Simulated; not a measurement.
# B4Re4La2, PBE: a self-consistent calculation at fixed positions

Program: an electronic-structure code (development build), plane waves with its own PAW datasets. The cell is a known structure type with other elements put in, at an estimated volume. It was generated, and needn't be a real material.

## Input

Lengths are in Å, energies in eV and positions fractional. Keys for the starting density, mixing and convergence are left out.

```yaml
crystal:
  lattice:
    - [0.0, 3.810763, 0.0]
    - [3.894089, 0.0, 0.0]
    - [1.947045, 1.905382, -9.670414]
  atoms:
    - { symbol: B, position: [0.606, 0.356, 0.288] }
    - { symbol: B, position: [0.394, 0.644, 0.712] }
    - { symbol: Re, position: [0.9629, 0.7129, 0.5742] }
    - { symbol: Re, position: [0.0371, 0.2871, 0.4258] }
    - { symbol: Re, position: [0.4619, 0.2119, 0.5762] }
    - { symbol: Re, position: [0.5381, 0.7881, 0.4238] }
    - { symbol: La, position: [0.165, 0.915, 0.17] }
    - { symbol: La, position: [0.835, 0.085, 0.83] }
    - { symbol: B, position: [0.716, 0.466, 0.068] }
    - { symbol: B, position: [0.284, 0.534, 0.932] }
kpoints:
  mp_grid: { grid: [5, 5, 2], shift: [0.5, 0.5, 0.5] }
magnetization:
  spin_polarized: false
scf:
  occupations: { method: fermi_dirac }
  lower_state_search: "off"
hamiltonian:
  pseudopotentials: { kind: paw }
  xc: pbe
basis:
  ecutwfc: 420
```

## Result

- Free energy: -56592.2935 eV per cell, -5659.2294 eV per atom (its zero depends on the PAW datasets)
- Energy extrapolated to zero smearing: -56592.1506 eV per cell
- Valence electrons: 94
- k-points at the start of the run: 25
- Spin: not polarised

Electrons near each atom are the smooth valence density's integral over a sphere (radii in Å: B 1.15, Re 1.40, La 1.40). The spheres may overlap, only waves up to 11 Å⁻¹ are summed, and the values aren't ionic charges.

| Atom | Electrons |
|---|---|
| B 1 | 2.87 |
| B 2 | 2.87 |
| Re 3 | 14.71 |
| Re 4 | 14.71 |
| Re 5 | 14.68 |
| Re 6 | 14.68 |
| La 7 | 8.36 |
| La 8 | 8.36 |
| B 9 | 2.44 |
| B 10 | 2.44 |

Long-wave Fourier components of the smooth valence density, as its integral over the cell times exp(-iG·r), in electrons:

| h k l | d, Å | Re | Im |
|---|---|---|---|
| 0 0 1 | 9.670 | -36.9 | 0.00 |
| 0 0 2 | 4.835 | 18.7 | 0.00 |
| 0 1 1 | 3.817 | 4.05 | 0.00 |
| 0 1 0 | 3.817 | 4.05 | 0.00 |
| 1 0 0 | 3.739 | 2.07 | 0.00 |
| 1 0 1 | 3.739 | -2.07 | 0.00 |
| 0 1 2 | 3.333 | -0.22 | 0.00 |
| 0 1 -1 | 3.333 | -0.22 | 0.00 |
| 1 0 2 | 3.280 | -5.90 | 0.00 |
| 1 0 -1 | 3.280 | 5.90 | 0.00 |
| 0 0 3 | 3.224 | -11.7 | 0.00 |
| 0 1 3 | 2.744 | -6.52 | 0.00 |
| 0 1 -2 | 2.744 | -6.52 | 0.00 |
| 1 0 3 | 2.715 | -3.77 | 0.00 |

This state isn't known to be the ground state.
